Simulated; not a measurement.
# Cd26Fe2, r2SCAN: a self-consistent calculation at fixed positions

Program: an electronic-structure code (development build), plane waves with its own PAW datasets. The cell is a slab in vacuum. It was generated, and needn't be a real material.

## Input

Lengths are in Å, energies in eV and positions fractional. Keys for the starting density, mixing and convergence are left out.

```yaml
crystal:
  lattice:
    - [7.657613, 0.0, 0.0]
    - [2.705267, 7.501701, 0.0]
    - [0.0, 0.0, 23.13228]
  atoms:
    - { symbol: Cd, position: [0.998713, 0.998419, 0.03349] }
    - { symbol: Cd, position: [0.892949, 0.908435, 0.287483] }
    - { symbol: Fe, position: [0.943374, 0.933577, 0.163615] }
    - { symbol: Fe, position: [0.849232, 0.874853, 0.41487] }
    - { symbol: Cd, position: [0.61321, 0.601378, 0.015793] }
    - { symbol: Cd, position: [0.501248, 0.528698, 0.263464] }
    - { symbol: Cd, position: [0.368051, 0.370437, 0.049216] }
    - { symbol: Cd, position: [0.259237, 0.284235, 0.302635] }
    - { symbol: Cd, position: [0.159676, 0.184945, 0.125266] }
    - { symbol: Cd, position: [0.077977, 0.109115, 0.381641] }
    - { symbol: Cd, position: [0.699014, 0.723285, 0.191125] }
    - { symbol: Cd, position: [0.602796, 0.632627, 0.44085] }
    - { symbol: Cd, position: [0.345605, 0.750407, 0.110486] }
    - { symbol: Cd, position: [0.205385, 0.671008, 0.364206] }
    - { symbol: Cd, position: [0.133316, 0.572752, 0.207809] }
    - { symbol: Cd, position: [0.03162, 0.490414, 0.452948] }
    - { symbol: Cd, position: [0.557324, 0.16292, 0.199484] }
    - { symbol: Cd, position: [0.436297, 0.089788, 0.459209] }
    - { symbol: Cd, position: [0.733433, 0.327608, 0.120226] }
    - { symbol: Cd, position: [0.640786, 0.273008, 0.369189] }
    - { symbol: Cd, position: [0.270024, 0.92006, 0.239837] }
    - { symbol: Cd, position: [0.159547, 0.877451, 0.482241] }
    - { symbol: Cd, position: [0.964394, 0.641402, 0.090121] }
    - { symbol: Cd, position: [0.867464, 0.534808, 0.331117] }
    - { symbol: Cd, position: [0.62751, 0.983521, 0.08251] }
    - { symbol: Cd, position: [0.505488, 0.914565, 0.34113] }
    - { symbol: Cd, position: [0.91118, 0.281535, 0.234365] }
    - { symbol: Cd, position: [0.773207, 0.217257, 0.480583] }
kpoints:
  mp_grid: { grid: [3, 3, 1], shift: [0.0, 0.5, 0.0] }
magnetization:
  spin_polarized: false
scf:
  occupations: { method: gaussian, width: 0.0898 }
  lower_state_search: "off"
hamiltonian:
  pseudopotentials: { kind: paw }
  xc: r2scan
basis:
  ecutwfc: 500
```

## Result

- Free energy: -223931.8174 eV per cell, -7997.5649 eV per atom (its zero depends on the PAW datasets)
- Energy extrapolated to zero smearing: -223931.7797 eV per cell
- Valence electrons: 552
- k-points at the start of the run: 5
- Spin: not polarised

Electrons near each atom are the smooth valence density's integral over a sphere (radii in Å: Cd 1.40, Fe 1.40). The spheres may overlap, only waves up to 11 Å⁻¹ are summed, and the values aren't ionic charges.

| Atom | Electrons |
|---|---|
| Cd 1 | 18.61 |
| Cd 2 | 18.67 |
| Fe 3 | 15.21 |
| Fe 4 | 15.13 |
| Cd 5 | 18.59 |
| Cd 6 | 18.67 |
| Cd 7 | 18.60 |
| Cd 8 | 18.68 |
| Cd 9 | 18.63 |
| Cd 10 | 18.68 |
| Cd 11 | 18.65 |
| Cd 12 | 18.60 |
| Cd 13 | 18.62 |
| Cd 14 | 18.65 |
| Cd 15 | 18.65 |
| Cd 16 | 18.59 |
| Cd 17 | 18.65 |
| Cd 18 | 18.60 |
| Cd 19 | 18.67 |
| Cd 20 | 18.66 |
| Cd 21 | 18.65 |
| Cd 22 | 18.62 |
| Cd 23 | 18.65 |
| Cd 24 | 18.66 |
| Cd 25 | 18.63 |
| Cd 26 | 18.66 |
| Cd 27 | 18.67 |
| Cd 28 | 18.64 |

Long-wave Fourier components of the smooth valence density, as its integral over the cell times exp(-iG·r), in electrons:

| h k l | d, Å | Re | Im |
|---|---|---|---|
| 0 0 1 | 23.132 | -18.4 | -348 |
| 0 0 2 | 11.566 | 3.24 | 2.64 |
| 0 0 3 | 7.711 | -18.5 | -113 |
| 0 1 0 | 7.502 | 19.2 | 9.88 |
| 1 0 0 | 7.204 | 17.7 | 21.1 |
| 0 1 1 | 7.136 | -8.48 | -0.05 |
| 0 1 -1 | 7.136 | -19.3 | 17.1 |
| 1 0 1 | 6.878 | -5.46 | -10.5 |
| 1 0 -1 | 6.878 | -22.0 | 17.7 |
| 1 1 0 | 6.391 | 23.4 | -1.50 |
| 0 1 2 | 6.294 | 9.25 | -1.65 |
| 0 1 -2 | 6.294 | 8.86 | 6.82 |
| 1 1 1 | 6.160 | 8.47 | 7.29 |
| 1 1 -1 | 6.160 | 1.83 | 12.3 |

This state isn't known to be the ground state.
